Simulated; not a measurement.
# Rh2Ge2Nd, LDA: a self-consistent calculation at fixed positions

Program: an electronic-structure code (development build), plane waves with its own PAW datasets. The cell is a known structure type with other elements put in, then strained and with its atoms displaced. It was generated, and needn't be a real material.

## Input

Lengths are in Å, energies in eV and positions fractional. Keys for the starting density, mixing and convergence are left out.

```yaml
crystal:
  lattice:
    - [0.123994, 4.152958, 0.04675]
    - [4.122484, 0.123994, -0.037558]
    - [2.170437, 2.079727, -5.385181]
  atoms:
    - { symbol: Rh, position: [0.784875, 0.256431, 0.483274] }
    - { symbol: Rh, position: [0.25889, 0.779622, 0.480758] }
    - { symbol: Ge, position: [0.354067, 0.360241, 0.253422] }
    - { symbol: Ge, position: [0.621981, 0.625518, 0.750696] }
    - { symbol: Nd, position: [0.968943, 0.983161, 0.998564] }
kpoints:
  mp_grid: { grid: [5, 5, 4], shift: [0.0, 0.0, 0.0] }
magnetization:
  spin_polarized: false
scf:
  occupations: { method: tetrahedron }
  lower_state_search: "off"
hamiltonian:
  pseudopotentials: { kind: paw }
  xc: lda
basis:
  ecutwfc: 420
```

## Result

- Free energy: -28134.6998 eV per cell, -5626.9400 eV per atom (its zero depends on the PAW datasets)
- Valence electrons: 76
- k-points at the start of the run: 51
- Spin: not polarised

Electrons near each atom are the smooth valence density's integral over a sphere (radii in Å: Rh 1.40, Ge 1.40, Nd 1.40). The spheres may overlap, only waves up to 11 Å⁻¹ are summed, and the values aren't ionic charges.

| Atom | Electrons |
|---|---|
| Rh 1 | 16.46 |
| Rh 2 | 16.47 |
| Ge 3 | 13.55 |
| Ge 4 | 13.21 |
| Nd 5 | 11.49 |

Long-wave Fourier components of the smooth valence density, as its integral over the cell times exp(-iG·r), in electrons:

| h k l | d, Å | Re | Im |
|---|---|---|---|
| 0 0 1 | 5.388 | -18.6 | -3.20 |
| 1 0 0 | 3.900 | -4.09 | 0.31 |
| 0 1 1 | 3.870 | -9.28 | 0.48 |
| 1 0 1 | 3.841 | -10.1 | 0.79 |
| 0 1 0 | 3.821 | -4.40 | 0.04 |
| 1 1 1 | 3.013 | 4.11 | 7.07 |
| 1 -1 0 | 2.837 | 4.55 | 1.60 |
| 1 0 -1 | 2.746 | 18.0 | 2.67 |
| 0 1 2 | 2.732 | 19.3 | 1.07 |
| 0 0 2 | 2.694 | 6.19 | 4.95 |
| 1 0 2 | 2.685 | 19.6 | 1.96 |
| 0 1 -1 | 2.682 | 17.5 | 1.68 |
| 1 1 0 | 2.633 | 21.7 | -3.38 |
| 1 1 2 | 2.627 | 25.6 | 1.34 |

This state isn't known to be the ground state.
